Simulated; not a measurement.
# Ba2YRu3O7, r2SCAN: a self-consistent calculation at fixed positions

Program: an electronic-structure code (development build), plane waves with its own PAW datasets. The cell is a known structure type with other elements put in, then strained and with its atoms displaced. It was generated, and needn't be a real material.

## Input

Lengths are in Å, energies in eV and positions fractional. Keys for the starting density, mixing and convergence are left out.

```yaml
crystal:
  lattice:
    - [3.821702, 0.001776, 0.005988]
    - [0.001808, 3.914513, 0.000999]
    - [0.018266, 0.002994, 11.667554]
  atoms:
    - { symbol: Ba, position: [0.508908, 0.500009, 0.181249] }
    - { symbol: Ba, position: [0.504559, 0.499439, 0.82081] }
    - { symbol: "Y", position: [0.504645, 0.509853, 0.505244] }
    - { symbol: Ru, position: [0.003626, 0.971402, 0.998105] }
    - { symbol: Ru, position: [0.994516, 0.016265, 0.354639] }
    - { symbol: Ru, position: [0.998502, 0.004267, 0.644138] }
    - { symbol: O, position: [0.986201, 0.99988, 0.157426] }
    - { symbol: O, position: [0.998816, 0.999529, 0.841816] }
    - { symbol: O, position: [0.515365, 0.986294, 0.374962] }
    - { symbol: O, position: [0.483902, 0.003222, 0.623829] }
    - { symbol: O, position: [0.987722, 0.491324, 0.376684] }
    - { symbol: O, position: [0.984161, 0.486367, 0.624732] }
    - { symbol: O, position: [0.00481, 0.509041, 0.999454] }
kpoints:
  mp_grid: { grid: [5, 5, 2], shift: [0.0, 0.5, 0.0] }
magnetization:
  spin_polarized: false
scf:
  occupations: { method: fermi_dirac }
  lower_state_search: "off"
hamiltonian:
  pseudopotentials: { kind: paw }
  xc: r2scan
basis:
  ecutwfc: 500
```

## Result

- Free energy: -37446.3504 eV per cell, -2880.4885 eV per atom (its zero depends on the PAW datasets)
- Energy extrapolated to zero smearing: -37446.1698 eV per cell
- Valence electrons: 121
- k-points at the start of the run: 26
- Spin: not polarised

Electrons near each atom are the smooth valence density's integral over a sphere (radii in Å: Ba 1.40, Y 1.40, Ru 1.40, O 0.95). The spheres may overlap, only waves up to 11 Å⁻¹ are summed, and the values aren't ionic charges.

| Atom | Electrons |
|---|---|
| Ba 1 | 7.42 |
| Ba 2 | 7.43 |
| Y 3 | 8.92 |
| Ru 4 | 16.13 |
| Ru 5 | 15.83 |
| Ru 6 | 15.83 |
| O 7 | 5.75 |
| O 8 | 5.77 |
| O 9 | 5.85 |
| O 10 | 5.86 |
| O 11 | 5.83 |
| O 12 | 5.84 |
| O 13 | 5.80 |

Long-wave Fourier components of the smooth valence density, as its integral over the cell times exp(-iG·r), in electrons:

| h k l | d, Å | Re | Im |
|---|---|---|---|
| 0 0 1 | 11.668 | -10.4 | 0.44 |
| 0 0 2 | 5.834 | 7.78 | -0.17 |
| 0 1 0 | 3.914 | 23.0 | 0.94 |
| 0 0 3 | 3.889 | 25.4 | 1.50 |
| 1 0 0 | 3.822 | 33.1 | 2.07 |
| 0 1 1 | 3.712 | -0.01 | 2.94 |
| 0 1 -1 | 3.711 | 0.42 | 3.13 |
| 1 0 1 | 3.635 | 11.2 | -1.08 |
| 1 0 -1 | 3.628 | 8.67 | -1.08 |
| 0 1 2 | 3.251 | -3.91 | 3.19 |
| 0 1 -2 | 3.250 | -4.05 | 2.45 |
| 1 0 2 | 3.201 | 4.70 | -0.18 |
| 1 0 -2 | 3.192 | 5.90 | -1.22 |
| 0 0 4 | 2.917 | -22.1 | -0.41 |

This state isn't known to be the ground state.
